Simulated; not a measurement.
# Ti2Cd2, ωPBEh: a self-consistent calculation at fixed positions

Program: an electronic-structure code (development build), plane waves with its own PAW datasets. The cell matches entry 1525204 of the Crystallography Open Database, at 1.028 times its volume per atom.

## Input

Lengths are in Å, energies in eV and positions fractional. Keys for the starting density, mixing and convergence are left out.

```yaml
crystal:
  lattice:
    - [2.931099, 0.0, 0.0]
    - [0.0, 2.931099, 0.0]
    - [0.0, 0.0, 9.037555]
  atoms:
    - { symbol: Ti, position: [0.0, 0.5, 0.608] }
    - { symbol: Ti, position: [0.5, 0.0, 0.392] }
    - { symbol: Cd, position: [0.0, 0.5, 0.13] }
    - { symbol: Cd, position: [0.5, 0.0, 0.87] }
kpoints:
  mp_grid: { grid: [4, 4, 1], shift: [0, 0, 0] }
magnetization:
  spin_polarized: false
scf:
  occupations: { method: fermi_dirac }
hamiltonian:
  pseudopotentials: { kind: paw }
  xc: wpbeh
basis:
  ecutwfc: 420
```

## Result

The hybrid ran on the mesh above. Its free energy and density were then corrected to a 6×6×2 mesh, by adding the change that a PBE run showed between the two meshes.

- Free energy: -21510.7838 eV per cell, -5377.6959 eV per atom (its zero depends on the PAW datasets)
- Valence electrons: 64
- k-points at the start of the run: 6
- Spin: not polarised

Electrons near each atom are the smooth valence density's integral over a sphere (radii in Å: Ti 1.40, Cd 1.40). The spheres may overlap, only waves up to 11 Å⁻¹ are summed, and the values aren't ionic charges.

| Atom | Electrons |
|---|---|
| Ti 1 | 10.76 |
| Ti 2 | 10.76 |
| Cd 3 | 18.82 |
| Cd 4 | 18.82 |

Long-wave Fourier components of the smooth valence density, as its integral over the cell times exp(-iG·r), in electrons:

| h k l | d, Å | Re | Im |
|---|---|---|---|
| 0 0 1 | 9.038 | 8.50 | 0.00 |
| 0 0 2 | 4.519 | 2.03 | 0.00 |
| 0 0 3 | 3.013 | -14.5 | 0.00 |
| 0 1 1 | 2.788 | 0.00 | 10.2 |
| 0 1 -1 | 2.788 | 0.00 | -10.2 |
| 1 0 1 | 2.788 | 0.00 | -10.2 |
| 1 0 -1 | 2.788 | 0.00 | 10.2 |
| 0 1 2 | 2.459 | 0.00 | 34.6 |
| 0 1 -2 | 2.459 | 0.00 | -34.6 |
| 1 0 2 | 2.459 | 0.00 | -34.6 |
| 1 0 -2 | 2.459 | 0.00 | 34.6 |
| 0 0 4 | 2.259 | -30.9 | 0.00 |
| 0 1 3 | 2.101 | 0.00 | 3.38 |
| 0 1 -3 | 2.101 | 0.00 | -3.38 |

This state isn't known to be the ground state.
